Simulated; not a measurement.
# Bi4Ir2, HSE06: a self-consistent calculation at fixed positions

Program: an electronic-structure code (development build), plane waves with its own PAW datasets. The cell is a known structure type with other elements put in, at an estimated volume. It was generated, and needn't be a real material.

## Input

Lengths are in Å, energies in eV and positions fractional. Keys for the starting density, mixing and convergence are left out.

```yaml
crystal:
  lattice:
    - [4.207454, 0.0, 0.0]
    - [0.0, 4.207454, 0.0]
    - [0.0, 0.0, 8.709018]
  atoms:
    - { symbol: Bi, position: [0.0, 0.0, 0.0] }
    - { symbol: Bi, position: [0.5, 0.5, 0.0] }
    - { symbol: Bi, position: [0.5, 0.0, 0.63] }
    - { symbol: Bi, position: [0.0, 0.5, 0.37] }
    - { symbol: Ir, position: [0.5, 0.0, 0.28] }
    - { symbol: Ir, position: [0.0, 0.5, 0.72] }
kpoints:
  mp_grid: { grid: [3, 3, 1], shift: [0, 0, 0] }
magnetization:
  spin_polarized: false
scf:
  occupations: { method: methfessel_paxton, width: 0.0368 }
hamiltonian:
  pseudopotentials: { kind: paw }
  xc: hse06
basis:
  ecutwfc: 420
```

## Result

The hybrid ran on the mesh above. Its free energy and density were then corrected to a 4×4×2 mesh, by adding the change that a PBE run showed between the two meshes.

- Free energy: -73471.7811 eV per cell, -12245.2969 eV per atom (its zero depends on the PAW datasets)
- Valence electrons: 94
- k-points at the start of the run: 3
- Spin: not polarised

Electrons near each atom are the smooth valence density's integral over a sphere (radii in Å: Bi 1.40, Ir 1.40). The spheres may overlap, only waves up to 11 Å⁻¹ are summed, and the values aren't ionic charges.

| Atom | Electrons |
|---|---|
| Bi 1 | 12.87 |
| Bi 2 | 12.87 |
| Bi 3 | 12.65 |
| Bi 4 | 12.65 |
| Ir 5 | 15.72 |
| Ir 6 | 15.72 |

Long-wave Fourier components of the smooth valence density, as its integral over the cell times exp(-iG·r), in electrons:

| h k l | d, Å | Re | Im |
|---|---|---|---|
| 0 0 1 | 8.709 | 2.62 | 0.00 |
| 0 0 2 | 4.354 | -4.37 | 0.00 |
| 0 1 1 | 3.788 | 0.00 | -9.64 |
| 0 1 -1 | 3.788 | 0.00 | 9.64 |
| 1 0 1 | 3.788 | 0.00 | 9.64 |
| 1 0 -1 | 3.788 | 0.00 | -9.64 |
| 0 1 2 | 3.026 | 0.00 | -8.37 |
| 0 1 -2 | 3.026 | 0.00 | 8.37 |
| 1 0 2 | 3.026 | 0.00 | 8.37 |
| 1 0 -2 | 3.026 | 0.00 | -8.37 |
| 1 1 0 | 2.975 | -19.7 | 0.00 |
| 1 -1 0 | 2.975 | -19.7 | 0.00 |
| 0 0 3 | 2.903 | 37.3 | 0.00 |
| 1 1 1 | 2.815 | 28.2 | 0.00 |

This state isn't known to be the ground state.
